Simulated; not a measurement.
# La4H4Pd2CRh2B2Ce, PBE: a self-consistent calculation at fixed positions

Program: an electronic-structure code (development build), plane waves with its own PAW datasets. The cell is a stack of two films. It was generated, and needn't be a real material.

## Input

Lengths are in Å, energies in eV and positions fractional. Keys for the starting density, mixing and convergence are left out.

```yaml
crystal:
  lattice:
    - [3.799656, -0.028671, -0.039829]
    - [0.028671, -3.74378, 0.028447]
    - [-0.189341, -0.135234, 17.736456]
  atoms:
    - { symbol: La, position: [0.675457, 0.594454, 0.162001] }
    - { symbol: La, position: [0.189108, 0.140408, 0.48742] }
    - { symbol: La, position: [0.14201, 0.11374, 0.287662] }
    - { symbol: La, position: [0.698977, 0.609053, 0.611536] }
    - { symbol: H, position: [0.638397, 0.142754, 0.223598] }
    - { symbol: H, position: [0.175869, 0.634845, 0.552293] }
    - { symbol: H, position: [0.202231, 0.607812, 0.21403] }
    - { symbol: H, position: [0.687264, 0.111157, 0.542506] }
    - { symbol: Pd, position: [0.182039, 0.123899, 0.057584] }
    - { symbol: Pd, position: [0.681554, 0.617505, 0.380371] }
    - { symbol: C, position: [0.729258, 0.424245, 0.747494] }
    - { symbol: Rh, position: [0.26541, 0.449617, 0.876664] }
    - { symbol: Rh, position: [0.708204, 0.946466, 0.875476] }
    - { symbol: B, position: [0.166319, 0.931092, 0.928744] }
    - { symbol: B, position: [0.703725, 0.437841, 0.82406] }
    - { symbol: Ce, position: [0.255109, 0.958358, 0.736314] }
kpoints:
  mp_grid: { grid: [5, 5, 1], shift: [0.0, 0.0, 0.0] }
magnetization:
  spin_polarized: false
scf:
  occupations: { method: fermi_dirac }
  lower_state_search: "off"
hamiltonian:
  pseudopotentials: { kind: paw }
  xc: pbe
basis:
  ecutwfc: 420
```

## Result

- Free energy: -58956.3919 eV per cell, -3684.7745 eV per atom (its zero depends on the PAW datasets)
- Energy extrapolated to zero smearing: -58956.2346 eV per cell
- Valence electrons: 140
- k-points at the start of the run: 13
- Spin: not polarised

Electrons near each atom are the smooth valence density's integral over a sphere (radii in Å: La 1.40, H 0.66, Pd 1.40, C 1.06, Rh 1.40, B 1.15, Ce 1.40). The spheres may overlap, only waves up to 11 Å⁻¹ are summed, and the values aren't ionic charges.

| Atom | Electrons |
|---|---|
| La 1 | 8.38 |
| La 2 | 8.39 |
| La 3 | 8.36 |
| La 4 | 8.52 |
| H 5 | 0.77 |
| H 6 | 0.76 |
| H 7 | 0.76 |
| H 8 | 0.76 |
| Pd 9 | 17.07 |
| Pd 10 | 17.25 |
| C 11 | 4.10 |
| Rh 12 | 16.86 |
| Rh 13 | 16.89 |
| B 14 | 3.00 |
| B 15 | 4.11 |
| Ce 16 | 9.47 |

Long-wave Fourier components of the smooth valence density, as its integral over the cell times exp(-iG·r), in electrons:

| h k l | d, Å | Re | Im |
|---|---|---|---|
| 0 0 1 | 17.732 | 13.3 | 9.83 |
| 0 0 2 | 8.866 | -1.70 | 26.2 |
| 0 0 3 | 5.911 | -11.3 | -1.75 |
| 0 0 4 | 4.433 | -28.8 | -9.68 |
| 1 0 0 | 3.799 | -3.74 | -2.84 |
| 0 1 0 | 3.743 | 1.56 | -1.16 |
| 1 0 -1 | 3.731 | 1.16 | -12.2 |
| 1 0 1 | 3.698 | 6.53 | -20.4 |
| 0 1 1 | 3.674 | 11.7 | -8.28 |
| 0 1 -1 | 3.651 | 13.4 | -13.9 |
| 0 0 5 | 3.546 | -14.1 | -13.6 |
| 1 0 -2 | 3.519 | 14.5 | -1.79 |
| 0 1 2 | 3.468 | -0.71 | -13.9 |
| 1 0 2 | 3.465 | -4.31 | -16.9 |

This state isn't known to be the ground state.
